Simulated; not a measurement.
# YbAu2Mg2, PBE +U: a self-consistent calculation at fixed positions

Program: an electronic-structure code (development build), plane waves with its own PAW datasets. The cell is a known structure type with other elements put in, then strained and with its atoms displaced. It was generated, and needn't be a real material.

## Input

Lengths are in Å, energies in eV and positions fractional. Keys for the starting density, mixing and convergence are left out.

```yaml
crystal:
  lattice:
    - [2.215624, 3.91608, -0.044595]
    - [-2.206758, 3.910962, -0.112199]
    - [0.109368, -0.14645, 7.087344]
  atoms:
    - { symbol: Yb, position: [0.046462, 0.993214, 0.006702] }
    - { symbol: Au, position: [0.641939, 0.631028, 0.239255] }
    - { symbol: Au, position: [0.321743, 0.356379, 0.75479] }
    - { symbol: Mg, position: [0.674877, 0.668724, 0.611302] }
    - { symbol: Mg, position: [0.388928, 0.333323, 0.358801] }
kpoints:
  mp_grid: { grid: [5, 5, 3], shift: [0.0, 0.5, 0.5] }
magnetization:
  spin_polarized: true
scf:
  occupations: { method: fermi_dirac }
hamiltonian:
  pseudopotentials: { kind: paw }
  xc: pbe
  hubbard:
    projectors: all-electron-ortho-atomic
    sites: [{ species: Yb, l: f, u_eff: 7.17 }]
basis:
  ecutwfc: 420
```

## Result

- Free energy: -43943.0308 eV per cell, -8788.6062 eV per atom (its zero depends on the PAW datasets)
- Energy extrapolated to zero smearing: -43942.9986 eV per cell
- Valence electrons: 82
- k-points at the start of the run: 38
- Spin: collinear, with every site's spin moment under 0.01 μB

Electrons near each atom are the smooth valence density's integral over a sphere (radii in Å: Yb 1.40, Au 1.40, Mg 1.40). The spheres may overlap, only waves up to 11 Å⁻¹ are summed, and the values aren't ionic charges.

| Atom | Electrons |
|---|---|
| Yb 1 | 22.11 |
| Au 2 | 17.98 |
| Au 3 | 17.87 |
| Mg 4 | 8.99 |
| Mg 5 | 9.14 |

Eigenvalues of the Hubbard occupation matrices (spin up; spin down):

- Yb 1 4f: 0.99 0.99 0.99 1.00 1.00 1.00 1.00; 0.99 0.99 0.99 1.00 1.00 1.00 1.00

Long-wave Fourier components of the smooth valence density, as its integral over the cell times exp(-iG·r), in electrons:

| h k l | d, Å | Re | Im |
|---|---|---|---|
| 0 0 1 | 7.080 | 10.9 | -2.10 |
| 1 1 0 | 3.911 | 4.35 | -4.72 |
| 1 0 0 | 3.854 | -6.61 | -5.18 |
| 0 1 0 | 3.843 | -7.32 | 0.11 |
| 0 0 2 | 3.540 | -8.78 | -2.55 |
| 1 1 -1 | 3.484 | 36.3 | 1.53 |
| 0 1 -1 | 3.446 | 11.5 | -0.39 |
| 1 0 1 | 3.395 | 35.8 | -2.74 |
| 1 0 -1 | 3.376 | 8.90 | -10.8 |
| 1 1 1 | 3.366 | 5.88 | -10.9 |
| 0 1 1 | 3.313 | 31.8 | 0.73 |
| 1 1 -2 | 2.679 | 34.7 | -6.44 |
| 0 1 -2 | 2.667 | 16.0 | 4.23 |
| 1 0 2 | 2.616 | 37.0 | -3.83 |

This state isn't known to be the ground state.
